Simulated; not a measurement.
# Hg2Yb, r2SCAN: a self-consistent calculation at fixed positions

Program: an electronic-structure code (development build), plane waves with its own PAW datasets. The cell is strained, with displaced atoms. It was generated, and needn't be a real material.

## Input

Lengths are in Å, energies in eV and positions fractional. Keys for the starting density, mixing and convergence are left out.

```yaml
crystal:
  lattice:
    - [2.518325, 4.165011, -0.086178]
    - [-2.415996, 4.105931, 0.045858]
    - [-0.095305, -0.016803, 3.587757]
  atoms:
    - { symbol: Hg, position: [0.315846, 0.321681, 0.458355] }
    - { symbol: Hg, position: [0.659598, 0.657664, 0.511059] }
    - { symbol: Yb, position: [0.007694, 0.016708, 0.96947], spin: 1.0 }
kpoints:
  mp_grid: { grid: [4, 4, 5], shift: [0.5, 0.5, 0.0] }
magnetization:
  spin_polarized: true
scf:
  occupations: { method: cold, width: 0.0143 }
hamiltonian:
  pseudopotentials: { kind: paw }
  xc: r2scan
basis:
  ecutwfc: 500
```

## Result

- Free energy: -41462.9622 eV per cell, -13820.9874 eV per atom (its zero depends on the PAW datasets)
- Energy extrapolated to zero smearing: -41462.9622 eV per cell
- Valence electrons: 64
- k-points at the start of the run: 40
- Spin: collinear
- Total spin moment of the cell: about 0.1 μB

Electrons near each atom are the smooth valence density's integral over a sphere (radii in Å: Hg 1.40, Yb 1.40). The spheres may overlap, only waves up to 11 Å⁻¹ are summed, and the values aren't ionic charges. The spin moments are the program's own, from other spheres that don't overlap.

| Atom | Electrons | Spin moment, μB |
|---|---|---|
| Hg 1 | 18.72 | 0.00 |
| Hg 2 | 18.72 | 0.00 |
| Yb 3 | 21.99 | 0.03 |

Long-wave Fourier components of the smooth valence density, as the integral over the cell of the density times exp(-iG·r), in electrons:

| h k l | d, Å | Re | Im |
|---|---|---|---|
| 1 0 0 | 4.279 | 4.63 | -2.09 |
| 0 1 0 | 4.189 | 3.85 | -3.03 |
| 1 1 0 | 4.134 | 2.57 | -5.29 |
| 0 0 1 | 3.584 | -10.3 | 0.74 |
| 1 0 -1 | 2.818 | 29.8 | -4.04 |
| 0 1 1 | 2.780 | 23.5 | 2.65 |
| 1 1 -1 | 2.720 | 23.4 | -4.82 |
| 1 1 1 | 2.697 | 30.1 | 4.18 |
| 1 0 1 | 2.681 | 22.2 | 3.43 |
| 0 1 -1 | 2.670 | 28.7 | -4.90 |
| 1 -1 0 | 2.464 | 34.9 | 1.06 |
| 2 1 0 | 2.430 | 33.6 | 1.52 |
| 1 2 0 | 2.381 | 32.8 | 0.46 |
| 2 0 0 | 2.139 | 3.37 | -2.71 |

This state isn't known to be the ground state.
